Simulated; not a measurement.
# Mn2Nb2F12C, PBEsol: a self-consistent calculation at fixed positions

Program: an electronic-structure code (development build), plane waves with its own PAW datasets. The cell is a crystal's, with a point defect. It was generated, and needn't be a real material.

## Input

Lengths are in Å, energies in eV and positions fractional. Keys for the starting density, mixing and convergence are left out.

```yaml
crystal:
  lattice:
    - [8.547107, 4.9755, -0.286493]
    - [-2.749402, 4.802929, -0.027449]
    - [-0.165261, -3.325612, 4.987784]
  atoms:
    - { symbol: Mn, position: [0.238106, 0.680073, 0.467963] }
    - { symbol: Mn, position: [0.739501, 0.25918, 0.471082] }
    - { symbol: Nb, position: [0.001843, 0.009124, 0.027008] }
    - { symbol: Nb, position: [0.495787, 0.507998, 0.003519] }
    - { symbol: F, position: [0.169078, 0.311432, 0.262115] }
    - { symbol: F, position: [0.681956, 0.799578, 0.238014] }
    - { symbol: F, position: [0.399514, 0.808917, 0.286632] }
    - { symbol: F, position: [0.871436, 0.203949, 0.245929] }
    - { symbol: F, position: [0.076657, 0.860127, 0.261382] }
    - { symbol: F, position: [0.572302, 0.334459, 0.223345] }
    - { symbol: F, position: [0.327847, 0.211663, 0.76611] }
    - { symbol: F, position: [0.85395, 0.706666, 0.806524] }
    - { symbol: F, position: [0.136582, 0.769117, 0.741032] }
    - { symbol: F, position: [0.610599, 0.261815, 0.691714] }
    - { symbol: F, position: [0.43224, 0.677281, 0.711075] }
    - { symbol: F, position: [0.938115, 0.17265, 0.750479] }
    - { symbol: C, position: [0.674043, 0.951974, 0.760849] }
kpoints:
  mp_grid: { grid: [2, 4, 4], shift: [0.5, 0.5, 0.5] }
magnetization:
  spin_polarized: false
scf:
  occupations: { method: fermi_dirac }
  lower_state_search: "off"
hamiltonian:
  pseudopotentials: { kind: paw }
  xc: pbesol
total_charge: 1
basis:
  ecutwfc: 420
```

## Result

- Free energy: -26576.3576 eV per cell, -1563.3152 eV per atom (its zero depends on the PAW datasets)
- Energy extrapolated to zero smearing: -26575.9466 eV per cell
- Valence electrons: 143
- k-points at the start of the run: 16
- Spin: not polarised

Electrons near each atom are the smooth valence density's integral over a sphere (radii in Å: Mn 1.40, Nb 1.40, F 0.96, C 1.06). The spheres may overlap, only waves up to 11 Å⁻¹ are summed, and the values aren't ionic charges.

| Atom | Electrons |
|---|---|
| Mn 1 | 14.42 |
| Mn 2 | 13.99 |
| Nb 3 | 11.67 |
| Nb 4 | 11.20 |
| F 5 | 6.77 |
| F 6 | 6.65 |
| F 7 | 6.58 |
| F 8 | 6.65 |
| F 9 | 6.70 |
| F 10 | 6.70 |
| F 11 | 6.65 |
| F 12 | 6.73 |
| F 13 | 6.61 |
| F 14 | 6.59 |
| F 15 | 6.62 |
| F 16 | 6.61 |
| C 17 | 2.85 |

Long-wave Fourier components of the smooth valence density, as its integral over the cell times exp(-iG·r), in electrons:

| h k l | d, Å | Re | Im |
|---|---|---|---|
| 1 0 0 | 9.205 | -1.68 | 2.17 |
| 1 0 -1 | 5.204 | 3.08 | 5.05 |
| 0 0 1 | 4.920 | -7.77 | -4.19 |
| 0 1 -1 | 4.843 | 6.91 | 2.66 |
| 0 1 0 | 4.804 | 1.75 | -0.84 |
| 1 1 -1 | 4.652 | -1.09 | 1.54 |
| 1 -1 0 | 4.604 | -2.76 | 6.19 |
| 2 0 0 | 4.602 | -2.46 | -5.40 |
| 2 0 -1 | 4.220 | 51.7 | 2.54 |
| 1 -1 1 | 3.995 | 51.9 | -2.74 |
| 1 1 0 | 3.981 | 49.4 | 6.32 |
| 1 0 1 | 3.799 | 3.41 | 1.16 |
| 2 1 -1 | 3.692 | -10.8 | -0.82 |
| 2 -1 0 | 3.661 | 5.20 | 0.45 |

This state isn't known to be the ground state.
